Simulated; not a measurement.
# Sn4Ga2Nb10, PBE: a self-consistent calculation at fixed positions

Program: an electronic-structure code (development build), plane waves with its own PAW datasets. The cell is a slab in vacuum. It was generated, and needn't be a real material.

## Input

Lengths are in Å, energies in eV and positions fractional. Keys for the starting density, mixing and convergence are left out.

```yaml
crystal:
  lattice:
    - [7.858858, 0.0, 0.0]
    - [0.618268, -7.999459, 0.0]
    - [0.0, 0.0, 12.837786]
  atoms:
    - { symbol: Sn, position: [0.425778, 0.765743, 0.152967] }
    - { symbol: Sn, position: [0.072204, 0.389827, 0.18519] }
    - { symbol: Sn, position: [0.505257, 0.165041, 0.013738] }
    - { symbol: Sn, position: [0.692464, 0.336455, 0.338989] }
    - { symbol: Ga, position: [0.843834, 0.812034, 0.339308] }
    - { symbol: Ga, position: [0.92749, 0.883333, 0.182462] }
    - { symbol: Nb, position: [0.354754, 0.31426, 0.336375] }
    - { symbol: Nb, position: [0.405702, 0.429086, 0.155549] }
    - { symbol: Nb, position: [0.809826, 0.24596, 0.077031] }
    - { symbol: Nb, position: [0.530455, 0.678142, 0.3643] }
    - { symbol: Nb, position: [0.13205, 0.690776, 0.04568] }
    - { symbol: Nb, position: [0.232288, 0.073174, 0.168437] }
    - { symbol: Nb, position: [0.135727, 0.694745, 0.294856] }
    - { symbol: Nb, position: [0.763343, 0.589657, 0.181945] }
    - { symbol: Nb, position: [0.589755, 0.030924, 0.242579] }
    - { symbol: Nb, position: [0.991194, 0.08503, 0.336039] }
kpoints:
  mp_grid: { grid: [3, 3, 1], shift: [0.5, 0.0, 0.0] }
magnetization:
  spin_polarized: false
scf:
  occupations: { method: fermi_dirac }
  lower_state_search: "off"
hamiltonian:
  pseudopotentials: { kind: paw }
  xc: pbe
basis:
  ecutwfc: 420
```

## Result

- Free energy: -77168.2811 eV per cell, -4823.0176 eV per atom (its zero depends on the PAW datasets)
- Energy extrapolated to zero smearing: -77167.9384 eV per cell
- Valence electrons: 212
- k-points at the start of the run: 5
- Spin: not polarised

Electrons near each atom are the smooth valence density's integral over a sphere (radii in Å: Sn 1.40, Ga 1.40, Nb 1.40). The spheres may overlap, only waves up to 11 Å⁻¹ are summed, and the values aren't ionic charges.

| Atom | Electrons |
|---|---|
| Sn 1 | 12.55 |
| Sn 2 | 12.57 |
| Sn 3 | 12.31 |
| Sn 4 | 12.39 |
| Ga 5 | 12.55 |
| Ga 6 | 12.47 |
| Nb 7 | 11.32 |
| Nb 8 | 11.39 |
| Nb 9 | 11.09 |
| Nb 10 | 11.08 |
| Nb 11 | 11.08 |
| Nb 12 | 11.21 |
| Nb 13 | 11.20 |
| Nb 14 | 11.17 |
| Nb 15 | 11.11 |
| Nb 16 | 11.19 |

Long-wave Fourier components of the smooth valence density, as its integral over the cell times exp(-iG·r), in electrons:

| h k l | d, Å | Re | Im |
|---|---|---|---|
| 0 0 1 | 12.838 | 35.2 | -156 |
| 0 1 0 | 8.000 | -0.93 | -0.24 |
| 1 0 0 | 7.835 | -4.04 | 3.49 |
| 0 1 1 | 6.789 | 7.97 | -5.84 |
| 0 1 -1 | 6.789 | -4.72 | -9.64 |
| 1 0 1 | 6.688 | 1.53 | -14.8 |
| 1 0 -1 | 6.688 | -5.65 | -8.50 |
| 0 0 2 | 6.419 | -53.2 | -17.8 |
| 1 1 0 | 5.827 | 11.0 | 22.4 |
| 1 -1 0 | 5.394 | 5.05 | -8.88 |
| 1 1 1 | 5.306 | 7.32 | 2.62 |
| 1 1 -1 | 5.306 | -12.4 | 12.8 |
| 0 1 2 | 5.006 | -0.54 | -8.91 |
| 0 1 -2 | 5.006 | -0.89 | -14.4 |

This state isn't known to be the ground state.
